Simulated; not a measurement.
# F6TlCs3, r2SCAN with spin-orbit coupling: a self-consistent calculation at fixed positions

Program: an electronic-structure code (development build), plane waves with its own PAW datasets. The cell matches entry 1529658 of the Crystallography Open Database, at 1.024 times its volume per atom.

## Input

Lengths are in Å, energies in eV and positions fractional. Keys for the starting density, mixing and convergence are left out.

```yaml
crystal:
  lattice:
    - [0.0, 6.8442, 0.0]
    - [6.8442, 0.0, 0.0]
    - [3.4221, 3.4221, -4.858475]
  atoms:
    - { symbol: F, position: [0.0, 0.29, 0.0] }
    - { symbol: F, position: [0.29, 0.0, 0.0] }
    - { symbol: F, position: [0.0, 0.71, 0.0] }
    - { symbol: F, position: [0.71, 0.0, 0.0] }
    - { symbol: Tl, position: [0.0, 0.0, 0.0] }
    - { symbol: F, position: [0.21, 0.21, 0.58] }
    - { symbol: F, position: [0.79, 0.79, 0.42] }
    - { symbol: Cs, position: [0.5, 0.5, 0.0] }
    - { symbol: Cs, position: [0.75, 0.25, 0.5] }
    - { symbol: Cs, position: [0.25, 0.75, 0.5] }
kpoints:
  mp_grid: { grid: [3, 3, 4], shift: [0.5, 0.5, 0.5] }
magnetization:
  noncollinear: true
  spin_orbit: true
scf:
  occupations: { method: fermi_dirac }
hamiltonian:
  pseudopotentials: { kind: paw_fr }
  xc: r2scan
basis:
  ecutwfc: 500
```

## Result

- Free energy: -33309.9584 eV per cell, -3330.9958 eV per atom (its zero depends on the PAW datasets)
- Energy extrapolated to zero smearing: -33309.9584 eV per cell
- Valence electrons: 82
- k-points at the start of the run: 12
- Spin: spinor wavefunctions, with every site's spin moment under 0.01 μB

Electrons near each atom are the smooth valence density's integral over a sphere (radii in Å: F 0.96, Tl 1.40, Cs 1.40). The spheres may overlap, only waves up to 11 Å⁻¹ are summed, and the values aren't ionic charges.

| Atom | Electrons |
|---|---|
| F 1 | 6.78 |
| F 2 | 6.78 |
| F 3 | 6.78 |
| F 4 | 6.78 |
| Tl 5 | 12.02 |
| F 6 | 6.76 |
| F 7 | 6.76 |
| Cs 8 | 6.68 |
| Cs 9 | 6.70 |
| Cs 10 | 6.70 |

Long-wave Fourier components of the smooth valence density, as its integral over the cell times exp(-iG·r), in electrons:

| h k l | d, Å | Re | Im |
|---|---|---|---|
| 0 1 0 | 5.596 | 17.5 | 0.00 |
| 1 0 0 | 5.596 | 17.5 | 0.00 |
| 0 1 1 | 5.596 | 17.5 | 0.00 |
| 1 0 1 | 5.596 | 17.5 | 0.00 |
| 0 0 1 | 4.859 | 18.7 | 0.00 |
| 1 1 1 | 4.840 | 10.5 | 0.00 |
| 1 -1 0 | 4.840 | 10.5 | 0.00 |
| 1 1 0 | 3.429 | 2.82 | 0.00 |
| 1 -1 1 | 3.429 | 2.82 | 0.00 |
| 1 -1 -1 | 3.429 | 2.82 | 0.00 |
| 1 1 2 | 3.429 | 2.82 | 0.00 |
| 0 2 1 | 3.422 | 32.6 | 0.00 |
| 2 0 1 | 3.422 | 32.6 | 0.00 |
| 0 1 -1 | 2.928 | 4.61 | 0.00 |

This state isn't known to be the ground state.
